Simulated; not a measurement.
# Si2Dy2Al3, PBE +U: a self-consistent calculation at fixed positions

Program: an electronic-structure code (development build), plane waves with its own PAW datasets. The cell is strained, with displaced atoms. It was generated, and needn't be a real material.

## Input

Lengths are in Å, energies in eV and positions fractional. Keys for the starting density, mixing and convergence are left out.

```yaml
crystal:
  lattice:
    - [0.011888, 3.902569, 0.001774]
    - [4.900858, -1.936315, -0.016927]
    - [1.239413, 0.000874, -6.291669]
  atoms:
    - { symbol: Si, position: [0.094297, 0.185732, 0.358551] }
    - { symbol: Si, position: [0.908978, 0.817054, 0.639363] }
    - { symbol: Dy, position: [0.622502, 0.243395, 0.673894], spin: 5.0 }
    - { symbol: Dy, position: [0.382197, 0.769206, 0.320024], spin: -5.0 }
    - { symbol: Al, position: [0.996671, 0.991427, 0.003985] }
    - { symbol: Al, position: [0.305206, 0.614396, 0.861187] }
    - { symbol: Al, position: [0.691195, 0.380127, 0.137958] }
kpoints:
  mp_grid: { grid: [5, 4, 3], shift: [0.5, 0.5, 0.5] }
magnetization:
  spin_polarized: true
scf:
  occupations: { method: fermi_dirac, width: 0.1459 }
hamiltonian:
  pseudopotentials: { kind: paw }
  xc: pbe
  hubbard:
    projectors: all-electron-ortho-atomic
    sites: [{ species: Dy, l: f, u: 4.59, j: 0.45 }]
basis:
  ecutwfc: 420
```

## Result

- Free energy: -24097.5113 eV per cell, -3442.5016 eV per atom (its zero depends on the PAW datasets)
- Energy extrapolated to zero smearing: -24097.4337 eV per cell
- Valence electrons: 57
- k-points at the start of the run: 30
- Spin: collinear
- Total spin moment of the cell: about 0.0 μB

Electrons near each atom are the smooth valence density's integral over a sphere (radii in Å: Si 1.40, Dy 1.40, Al 1.40). The spheres may overlap, only waves up to 11 Å⁻¹ are summed, and the values aren't ionic charges. The spin moments are the program's own, from other spheres that don't overlap.

| Atom | Electrons | Spin moment, μB |
|---|---|---|
| Si 1 | 3.78 | 0.00 |
| Si 2 | 3.77 | 0.00 |
| Dy 3 | 18.00 | 5.02 |
| Dy 4 | 18.02 | -5.02 |
| Al 5 | 2.23 | 0.00 |
| Al 6 | 2.28 | 0.00 |
| Al 7 | 2.30 | 0.00 |

Long-wave Fourier components of the smooth valence density, as its integral over the cell times exp(-iG·r), in electrons:

| h k l | d, Å | Re | Im |
|---|---|---|---|
| 0 0 1 | 6.288 | -14.6 | -0.37 |
| 0 1 0 | 4.811 | 3.83 | -0.07 |
| 0 1 1 | 4.245 | 20.9 | -0.55 |
| 1 0 0 | 3.624 | -17.5 | 0.29 |
| 1 -1 0 | 3.609 | -17.9 | -0.56 |
| 0 1 -1 | 3.503 | -23.4 | 1.58 |
| 1 0 1 | 3.244 | -8.96 | 0.00 |
| 1 -1 -1 | 3.236 | -8.44 | -0.03 |
| 0 0 2 | 3.144 | -15.8 | -0.64 |
| 1 0 -1 | 3.045 | 22.9 | -0.78 |
| 1 -1 1 | 3.034 | 22.6 | 1.01 |
| 0 1 2 | 2.906 | -18.9 | 0.03 |
| 1 1 0 | 2.485 | 13.4 | -0.70 |
| 1 -2 0 | 2.470 | 13.0 | 0.80 |

This state isn't known to be the ground state. An open f shell has many self-consistent states, and a run often ends in a higher one.
